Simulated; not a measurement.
# ZrF6Cs2, LC-ωPBE: a self-consistent calculation at fixed positions

Program: an electronic-structure code (development build), plane waves with its own PAW datasets. The cell matches entry 1534287 of the Crystallography Open Database, at 0.993 times its volume per atom.

## Input

Lengths are in Å, energies in eV and positions fractional. Keys for the starting density, mixing and convergence are left out.

```yaml
crystal:
  lattice:
    - [3.197074, 5.537491, 0.0]
    - [-3.197074, 5.537491, 0.0]
    - [0.0, 0.0, 4.99761]
  atoms:
    - { symbol: Zr, position: [0.0, 0.0, 0.0] }
    - { symbol: F, position: [0.16, 0.68, 0.198] }
    - { symbol: F, position: [0.16, 0.16, 0.198] }
    - { symbol: F, position: [0.68, 0.16, 0.198] }
    - { symbol: F, position: [0.84, 0.32, 0.802] }
    - { symbol: F, position: [0.32, 0.84, 0.802] }
    - { symbol: F, position: [0.84, 0.84, 0.802] }
    - { symbol: Cs, position: [0.3333, 0.3334, 0.692] }
    - { symbol: Cs, position: [0.6667, 0.6666, 0.308] }
kpoints:
  mp_grid: { grid: [2, 2, 3], shift: [0, 0, 0] }
magnetization:
  spin_polarized: false
scf:
  occupations: { method: gaussian, width: 0.0538 }
hamiltonian:
  pseudopotentials: { kind: paw }
  xc: lc_wpbe
basis:
  ecutwfc: 420
```

## Result

The hybrid ran on the mesh above. Its free energy and density were then corrected to a 3×3×4 mesh, by adding the change that a PBE run showed between the two meshes.

- Free energy: -20392.4000 eV per cell, -2265.8222 eV per atom (its zero depends on the PAW datasets)
- Valence electrons: 72
- k-points at the start of the run: 6
- Spin: not polarised

Electrons near each atom are the smooth valence density's integral over a sphere (radii in Å: Zr 1.40, F 0.96, Cs 1.40). The spheres may overlap, only waves up to 11 Å⁻¹ are summed, and the values aren't ionic charges.

| Atom | Electrons |
|---|---|
| Zr 1 | 10.32 |
| F 2 | 6.75 |
| F 3 | 6.75 |
| F 4 | 6.75 |
| F 5 | 6.75 |
| F 6 | 6.75 |
| F 7 | 6.75 |
| Cs 8 | 6.71 |
| Cs 9 | 6.71 |

Long-wave Fourier components of the smooth valence density, as its integral over the cell times exp(-iG·r), in electrons:

| h k l | d, Å | Re | Im |
|---|---|---|---|
| 0 1 0 | 5.537 | 11.3 | 0.00 |
| 1 0 0 | 5.537 | 11.3 | 0.00 |
| 1 1 0 | 5.537 | 11.3 | 0.00 |
| 0 0 1 | 4.998 | 17.0 | 0.00 |
| 0 1 1 | 3.710 | 8.93 | 0.00 |
| 0 1 -1 | 3.710 | 13.2 | 0.00 |
| 1 0 1 | 3.710 | 8.93 | 0.00 |
| 1 0 -1 | 3.710 | 13.2 | 0.00 |
| 1 1 1 | 3.710 | 13.2 | 0.00 |
| 1 1 -1 | 3.710 | 8.93 | 0.00 |
| 1 2 0 | 3.197 | 1.58 | 0.00 |
| 1 -1 0 | 3.197 | 1.58 | 0.00 |
| 2 1 0 | 3.197 | 1.58 | 0.00 |
| 0 2 0 | 2.769 | -13.1 | 0.00 |

This state isn't known to be the ground state.
